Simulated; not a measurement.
# Na20S4Co4O8Li, r2SCAN: a self-consistent calculation at fixed positions

Program: an electronic-structure code (development build), plane waves with its own PAW datasets. The cell is a crystal's, with a point defect. It was generated, and needn't be a real material.

## Input

Lengths are in Å, energies in eV and positions fractional. Keys for the starting density, mixing and convergence are left out.

```yaml
crystal:
  lattice:
    - [9.320269, 0.033445, -0.098862]
    - [0.033445, 9.209607, -0.035737]
    - [4.573528, -0.014584, 7.724472]
  atoms:
    - { symbol: Na, position: [0.249474, 0.997534, 0.494472] }
    - { symbol: Na, position: [0.247293, 0.513553, 0.469649] }
    - { symbol: Na, position: [0.75392, 0.00095, 0.502754] }
    - { symbol: Na, position: [0.742981, 0.509423, 0.497784] }
    - { symbol: S, position: [0.000173, 0.245186, 0.496134] }
    - { symbol: S, position: [0.001841, 0.747949, 0.490435] }
    - { symbol: S, position: [0.502485, 0.254729, 0.517428] }
    - { symbol: S, position: [0.494498, 0.748242, 0.512543] }
    - { symbol: Na, position: [0.372298, 0.249173, 0.253121] }
    - { symbol: Na, position: [0.372993, 0.742183, 0.258133] }
    - { symbol: Na, position: [0.866256, 0.263295, 0.249843] }
    - { symbol: Na, position: [0.88816, 0.731392, 0.23101] }
    - { symbol: Na, position: [0.105418, 0.999577, 0.25172] }
    - { symbol: Na, position: [0.121088, 0.492989, 0.264758] }
    - { symbol: Na, position: [0.631269, 0.989735, 0.241985] }
    - { symbol: Na, position: [0.63046, 0.498979, 0.244666] }
    - { symbol: Na, position: [0.125344, 0.238649, 0.730474] }
    - { symbol: Na, position: [0.117958, 0.753158, 0.759571] }
    - { symbol: Na, position: [0.623308, 0.263892, 0.741855] }
    - { symbol: Na, position: [0.634866, 0.762528, 0.724367] }
    - { symbol: Na, position: [0.370847, 0.999578, 0.741298] }
    - { symbol: Na, position: [0.391697, 0.498355, 0.736345] }
    - { symbol: Na, position: [0.875429, 0.006939, 0.74894] }
    - { symbol: Na, position: [0.874847, 0.509338, 0.746958] }
    - { symbol: Co, position: [0.999955, 0.993524, 0.003995] }
    - { symbol: Co, position: [0.000911, 0.496987, 0.990693] }
    - { symbol: Co, position: [0.510345, 0.011023, 0.005141] }
    - { symbol: Co, position: [0.507627, 0.485227, 0.993488] }
    - { symbol: O, position: [0.391938, 0.997352, 0.233144] }
    - { symbol: O, position: [0.403455, 0.490683, 0.213039] }
    - { symbol: O, position: [0.897087, 0.004262, 0.208862] }
    - { symbol: O, position: [0.893016, 0.515051, 0.223063] }
    - { symbol: O, position: [0.125196, 0.009209, 0.764732] }
    - { symbol: O, position: [0.104884, 0.5141, 0.788436] }
    - { symbol: O, position: [0.604125, 0.003568, 0.790251] }
    - { symbol: O, position: [0.626361, 0.485052, 0.771288] }
    - { symbol: Li, position: [0.704943, 0.742586, 0.006151] }
kpoints:
  mp_grid: { grid: [3, 2, 3], shift: [0.0, 0.0, 0.0] }
magnetization:
  spin_polarized: false
scf:
  occupations: { method: fermi_dirac }
  lower_state_search: "off"
hamiltonian:
  pseudopotentials: { kind: paw }
  xc: r2scan
basis:
  ecutwfc: 500
```

## Result

- Free energy: -58691.1572 eV per cell, -1586.2475 eV per atom (its zero depends on the PAW datasets)
- Energy extrapolated to zero smearing: -58690.6173 eV per cell
- Valence electrons: 323
- k-points at the start of the run: 10
- Spin: not polarised

Electrons near each atom are the smooth valence density's integral over a sphere (radii in Å: Na 1.40, S 1.32, Co 1.39, O 0.95, Li 1.40). The spheres may overlap, only waves up to 11 Å⁻¹ are summed, and the values aren't ionic charges.

| Atom | Electrons |
|---|---|
| Na 1 | 8.63 |
| Na 2 | 8.49 |
| Na 3 | 8.38 |
| Na 4 | 8.53 |
| S 5 | 5.27 |
| S 6 | 5.27 |
| S 7 | 5.27 |
| S 8 | 5.27 |
| Na 9 | 8.38 |
| Na 10 | 8.37 |
| Na 11 | 8.33 |
| Na 12 | 8.55 |
| Na 13 | 8.38 |
| Na 14 | 8.35 |
| Na 15 | 8.37 |
| Na 16 | 8.37 |
| Na 17 | 8.41 |
| Na 18 | 8.39 |
| Na 19 | 8.52 |
| Na 20 | 8.37 |
| Na 21 | 8.40 |
| Na 22 | 8.34 |
| Na 23 | 8.34 |
| Na 24 | 8.40 |
| Co 25 | 17.77 |
| Co 26 | 17.94 |
| Co 27 | 17.64 |
| Co 28 | 17.69 |
| O 29 | 5.71 |
| O 30 | 5.78 |
| O 31 | 5.84 |
| O 32 | 5.73 |
| O 33 | 5.70 |
| O 34 | 5.83 |
| O 35 | 5.76 |
| O 36 | 5.76 |
| Li 37 | 2.39 |

Long-wave Fourier components of the smooth valence density, as its integral over the cell times exp(-iG·r), in electrons:

| h k l | d, Å | Re | Im |
|---|---|---|---|
| 0 1 0 | 9.209 | -1.48 | 1.50 |
| 1 0 0 | 8.070 | 0.93 | 6.33 |
| 1 0 1 | 7.917 | -0.65 | 4.61 |
| 0 0 1 | 7.772 | 17.1 | -0.74 |
| 1 1 0 | 6.100 | -0.82 | 1.30 |
| 1 -1 0 | 6.039 | 3.01 | -7.48 |
| 1 1 1 | 6.010 | -0.81 | 7.09 |
| 1 -1 1 | 5.997 | 4.78 | -2.85 |
| 0 1 -1 | 5.963 | -0.89 | -1.32 |
| 0 1 1 | 5.917 | 1.73 | 2.15 |
| 2 0 1 | 4.659 | 114 | -2.87 |
| 0 2 0 | 4.605 | 113 | -0.45 |
| 1 0 -1 | 4.571 | 2.64 | 7.92 |
| 1 0 2 | 4.487 | 6.43 | 7.49 |

This state isn't known to be the ground state.
